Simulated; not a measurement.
# TlO3H3, r2SCAN: a self-consistent calculation at fixed positions

Program: an electronic-structure code (development build), plane waves with its own PAW datasets. The system is an isolated atom, molecule or cluster in a periodic box.

## Input

Lengths are in Å, energies in eV and positions fractional. Keys for the starting density, mixing and convergence are left out.

```yaml
crystal:
  lattice:
    - [11.489758, 0.0, 0.0]
    - [0.0, 11.489758, 0.0]
    - [0.0, 0.0, 11.489758]
  atoms:
    - { symbol: Tl, position: [0.5, 0.5, 0.5] }
    - { symbol: O, position: [0.656909713, 0.5, 0.564461148] }
    - { symbol: H, position: [0.660812708, 0.5, 0.648865719] }
    - { symbol: O, position: [0.421545143, 0.635887798, 0.564461148] }
    - { symbol: H, position: [0.419593646, 0.63926789, 0.648865719] }
    - { symbol: O, position: [0.421545143, 0.364112202, 0.564461148] }
    - { symbol: H, position: [0.419593646, 0.36073211, 0.648865719] }
kpoints:
  mp_grid: { grid: [1, 1, 1], shift: [0.0, 0.0, 0.0] }
magnetization:
  spin_polarized: false
scf:
  occupations: { method: gaussian, width: 0.0175 }
  lower_state_search: "off"
hamiltonian:
  pseudopotentials: { kind: paw }
  xc: r2scan
basis:
  ecutwfc: 500
```

## Result

- Free energy: -13205.9767 eV per cell, -1886.5681 eV per atom (its zero depends on the PAW datasets)
- Energy extrapolated to zero smearing: -13205.9767 eV per cell
- Valence electrons: 34
- k-points at the start of the run: 1
- Spin: not polarised

Electrons near each atom are the smooth valence density's integral over a sphere (radii in Å: Tl 1.40, O 0.95, H 0.66). The spheres may overlap, only waves up to 11 Å⁻¹ are summed, and the values aren't ionic charges.

| Atom | Electrons |
|---|---|
| Tl 1 | 11.77 |
| O 2 | 5.87 |
| H 3 | 1.04 |
| O 4 | 5.87 |
| H 5 | 1.04 |
| O 6 | 5.87 |
| H 7 | 1.04 |

Long-wave Fourier components of the smooth valence density, as its integral over the cell times exp(-iG·r), in electrons:

| h k l | d, Å | Re | Im |
|---|---|---|---|
| 0 0 1 | 11.490 | -30.6 | 9.38 |
| 0 1 0 | 11.490 | -27.9 | 0.00 |
| 1 0 0 | 11.490 | -27.9 | -0.81 |
| 0 1 1 | 8.124 | 25.3 | -7.03 |
| 0 1 -1 | 8.124 | 25.3 | 7.03 |
| 1 0 1 | 8.124 | 25.6 | -6.33 |
| 1 0 -1 | 8.124 | 25.0 | 7.73 |
| 1 1 0 | 8.124 | 22.8 | -1.48 |
| 1 -1 0 | 8.124 | 22.8 | -1.48 |
| 1 1 1 | 6.634 | -20.2 | 6.33 |
| 1 1 -1 | 6.634 | -21.4 | -3.77 |
| 1 -1 1 | 6.634 | -20.2 | 6.33 |
| 1 -1 -1 | 6.634 | -21.4 | -3.77 |
| 0 0 2 | 5.745 | 22.1 | -15.0 |

This state isn't known to be the ground state.
